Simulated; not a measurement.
# RuSr2H6Mo, a composed functional: a self-consistent calculation at fixed positions

Program: an electronic-structure code (development build), plane waves with its own PAW datasets. The cell is a crystal's, with a point defect. It was generated, and needn't be a real material.

## Input

Lengths are in Å, energies in eV and positions fractional. Keys for the starting density, mixing and convergence are left out.

```yaml
crystal:
  lattice:
    - [-0.021869, 3.899607, 3.925752]
    - [3.874123, 0.075118, 3.828766]
    - [3.909456, 3.837953, 0.039785]
  atoms:
    - { symbol: Ru, position: [0.993117, 0.004246, 0.003624] }
    - { symbol: Sr, position: [0.240661, 0.248464, 0.260898] }
    - { symbol: Sr, position: [0.750275, 0.747987, 0.754227] }
    - { symbol: H, position: [0.783149, 0.217201, 0.218612] }
    - { symbol: H, position: [0.217738, 0.779838, 0.232399] }
    - { symbol: H, position: [0.225211, 0.773061, 0.776365] }
    - { symbol: H, position: [0.775613, 0.216787, 0.779097] }
    - { symbol: H, position: [0.216182, 0.226806, 0.78342] }
    - { symbol: H, position: [0.777993, 0.775711, 0.221051] }
    - { symbol: Mo, position: [0.419466, 0.482508, 0.514019] }
kpoints:
  mp_grid: { grid: [2, 3, 2], shift: [0, 0, 0] }
magnetization:
  spin_polarized: false
scf:
  occupations: { method: fermi_dirac }
hamiltonian:
  pseudopotentials: { kind: paw }
  xc: { preset: r2scan0, exx: 0.312 }
basis:
  ecutwfc: 500
```

## Result

The hybrid ran on the mesh above. Its free energy and density were then corrected to a 4×4×4 mesh, by adding the change that an r2SCAN run showed between the two meshes.

- Free energy: -18062.5425 eV per cell, -1806.2543 eV per atom (its zero depends on the PAW datasets)
- Valence electrons: 56
- k-points at the start of the run: 8
- Spin: not polarised

Electrons near each atom are the smooth valence density's integral over a sphere (radii in Å: Ru 1.40, Sr 1.40, H 0.66, Mo 1.40). The spheres may overlap, only waves up to 11 Å⁻¹ are summed, and the values aren't ionic charges.

| Atom | Electrons |
|---|---|
| Ru 1 | 15.57 |
| Sr 2 | 8.08 |
| Sr 3 | 8.08 |
| H 4 | 0.71 |
| H 5 | 0.73 |
| H 6 | 0.68 |
| H 7 | 0.70 |
| H 8 | 0.76 |
| H 9 | 0.69 |
| Mo 10 | 12.73 |

Long-wave Fourier components of the smooth valence density, as its integral over the cell times exp(-iG·r), in electrons:

| h k l | d, Å | Re | Im |
|---|---|---|---|
| 1 0 0 | 4.531 | 4.82 | -4.71 |
| 1 1 1 | 4.497 | 4.26 | -5.53 |
| 0 0 1 | 4.434 | 2.65 | 0.67 |
| 0 1 0 | 4.380 | 2.93 | -1.49 |
| 0 1 1 | 3.902 | 11.2 | -0.10 |
| 1 1 0 | 3.855 | 9.31 | 5.47 |
| 1 0 1 | 3.829 | 10.2 | 4.49 |
| 2 1 1 | 2.767 | 19.5 | 6.68 |
| 1 0 -1 | 2.763 | 21.9 | 5.42 |
| 1 1 2 | 2.739 | 22.2 | 2.34 |
| 1 -1 0 | 2.728 | 22.2 | 3.66 |
| 1 2 1 | 2.723 | 21.3 | 3.94 |
| 0 1 -1 | 2.670 | 22.1 | 1.76 |
| 1 -1 -1 | 2.361 | 1.81 | -1.97 |

This state isn't known to be the ground state.
